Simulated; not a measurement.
# Cl4Mg2, PBEsol: a self-consistent calculation at fixed positions

Program: an electronic-structure code (development build), plane waves with its own PAW datasets. The cell is a known structure type with other elements put in, at an estimated volume, with no exact symmetry. It was generated, and needn't be a real material.

## Input

Lengths are in Å, energies in eV and positions fractional. Keys for the starting density, mixing and convergence are left out.

```yaml
crystal:
  lattice:
    - [5.1920133, 2.96713728, 0.01819792]
    - [-1.7642088, 3.02522741, -0.0552679]
    - [1.79058122, 0.91955334, 5.72123885]
  atoms:
    - { symbol: Cl, position: [0.227904, 0.486275, 0.812561] }
    - { symbol: Cl, position: [0.725846, 0.004742, 0.821764] }
    - { symbol: Cl, position: [0.269526, 0.005552, 0.181721] }
    - { symbol: Cl, position: [0.772338, 0.501009, 0.176163] }
    - { symbol: Mg, position: [0.000641, 0.000988, 0.003472] }
    - { symbol: Mg, position: [0.500056, 0.492439, 0.002849] }
kpoints:
  mp_grid: { grid: [3, 5, 3], shift: [0.5, 0.0, 0.5] }
magnetization:
  spin_polarized: false
scf:
  occupations: { method: fermi_dirac }
  lower_state_search: "off"
hamiltonian:
  pseudopotentials: { kind: paw }
  xc: pbesol
basis:
  ecutwfc: 420
```

## Result

- Free energy: -8075.5211 eV per cell, -1345.9202 eV per atom (its zero depends on the PAW datasets)
- Energy extrapolated to zero smearing: -8075.5211 eV per cell
- Valence electrons: 48
- k-points at the start of the run: 23
- Spin: not polarised

Electrons near each atom are the smooth valence density's integral over a sphere (radii in Å: Cl 1.28, Mg 1.40). The spheres may overlap, only waves up to 11 Å⁻¹ are summed, and the values aren't ionic charges.

| Atom | Electrons |
|---|---|
| Cl 1 | 6.43 |
| Cl 2 | 6.46 |
| Cl 3 | 6.45 |
| Cl 4 | 6.47 |
| Mg 5 | 9.99 |
| Mg 6 | 9.99 |

Long-wave Fourier components of the smooth valence density, as its integral over the cell times exp(-iG·r), in electrons:

| h k l | d, Å | Re | Im |
|---|---|---|---|
| 0 0 1 | 5.713 | 27.2 | -0.21 |
| 1 0 0 | 5.636 | 0.03 | -0.05 |
| 1 0 1 | 4.917 | 0.04 | 0.26 |
| 0 1 0 | 3.501 | 0.02 | -1.04 |
| 1 0 -1 | 3.473 | -0.04 | 0.44 |
| 0 1 -1 | 3.028 | -0.20 | -0.46 |
| 1 0 2 | 2.981 | -0.15 | 0.28 |
| 1 1 0 | 2.977 | 11.8 | 0.22 |
| 1 -1 0 | 2.971 | 12.5 | -0.35 |
| 2 0 1 | 2.948 | 11.9 | -0.40 |
| 0 1 1 | 2.944 | 0.36 | -0.74 |
| 1 -1 1 | 2.886 | 1.17 | -0.80 |
| 0 0 2 | 2.857 | 5.76 | -0.77 |
| 1 1 1 | 2.818 | 1.35 | -0.31 |

This state isn't known to be the ground state.
